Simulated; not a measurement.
# Au2Br5ClCs2, r2SCAN: a self-consistent calculation at fixed positions

Program: an electronic-structure code (development build), plane waves with its own PAW datasets. The cell is a crystal's, with a point defect. It was generated, and needn't be a real material.

## Input

Lengths are in Å, energies in eV and positions fractional. Keys for the starting density, mixing and convergence are left out.

```yaml
crystal:
  lattice:
    - [0.147252, 7.718739, -0.031781]
    - [7.353273, 0.147252, -0.097037]
    - [3.820971, 3.956153, -5.643814]
  atoms:
    - { symbol: Au, position: [0.952299, 0.985498, 0.059508] }
    - { symbol: Au, position: [0.469105, 0.50035, 0.003477] }
    - { symbol: Br, position: [0.233384, 0.207911, 0.991054] }
    - { symbol: Br, position: [0.232588, 0.745103, 0.009081] }
    - { symbol: Br, position: [0.834687, 0.835196, 0.93455] }
    - { symbol: Br, position: [0.781995, 0.195411, 0.986495] }
    - { symbol: Br, position: [0.704594, 0.724155, 0.544911] }
    - { symbol: Cl, position: [0.266256, 0.298094, 0.421387] }
    - { symbol: Cs, position: [0.701862, 0.233172, 0.537301] }
    - { symbol: Cs, position: [0.217724, 0.763642, 0.523271] }
kpoints:
  mp_grid: { grid: [3, 3, 3], shift: [0.5, 0.5, 0.0] }
magnetization:
  spin_polarized: false
scf:
  occupations: { method: fermi_dirac, width: 0.0631 }
  lower_state_search: "off"
hamiltonian:
  pseudopotentials: { kind: paw }
  xc: r2scan
basis:
  ecutwfc: 500
```

## Result

- Free energy: -52753.5534 eV per cell, -5275.3553 eV per atom (its zero depends on the PAW datasets)
- Energy extrapolated to zero smearing: -52753.5533 eV per cell
- Valence electrons: 98
- k-points at the start of the run: 14
- Spin: not polarised

Electrons near each atom are the smooth valence density's integral over a sphere (radii in Å: Au 1.40, Br 1.40, Cl 1.28, Cs 1.40). The spheres may overlap, only waves up to 11 Å⁻¹ are summed, and the values aren't ionic charges.

| Atom | Electrons |
|---|---|
| Au 1 | 18.47 |
| Au 2 | 17.84 |
| Br 3 | 6.20 |
| Br 4 | 6.17 |
| Br 5 | 6.32 |
| Br 6 | 6.77 |
| Br 7 | 6.16 |
| Cl 8 | 6.25 |
| Cs 9 | 6.68 |
| Cs 10 | 6.68 |

Long-wave Fourier components of the smooth valence density, as its integral over the cell times exp(-iG·r), in electrons:

| h k l | d, Å | Re | Im |
|---|---|---|---|
| 1 0 1 | 6.367 | 0.48 | -4.33 |
| 1 0 0 | 6.323 | 1.89 | 0.09 |
| 0 1 1 | 6.210 | 1.76 | -3.08 |
| 0 1 0 | 6.065 | 4.48 | 1.17 |
| 0 0 1 | 5.578 | 30.0 | -2.50 |
| 1 1 1 | 5.427 | 32.2 | 6.21 |
| 1 -1 0 | 5.220 | 31.0 | 6.76 |
| 1 1 2 | 3.938 | 28.3 | -5.57 |
| 2 0 1 | 3.857 | 28.1 | 15.4 |
| 1 1 0 | 3.843 | 29.2 | 13.4 |
| 1 -1 -1 | 3.837 | 25.3 | 13.4 |
| 1 -1 1 | 3.787 | 28.3 | 1.20 |
| 0 2 1 | 3.674 | 30.2 | -7.13 |
| 1 0 2 | 3.360 | 3.09 | -6.68 |

This state isn't known to be the ground state.
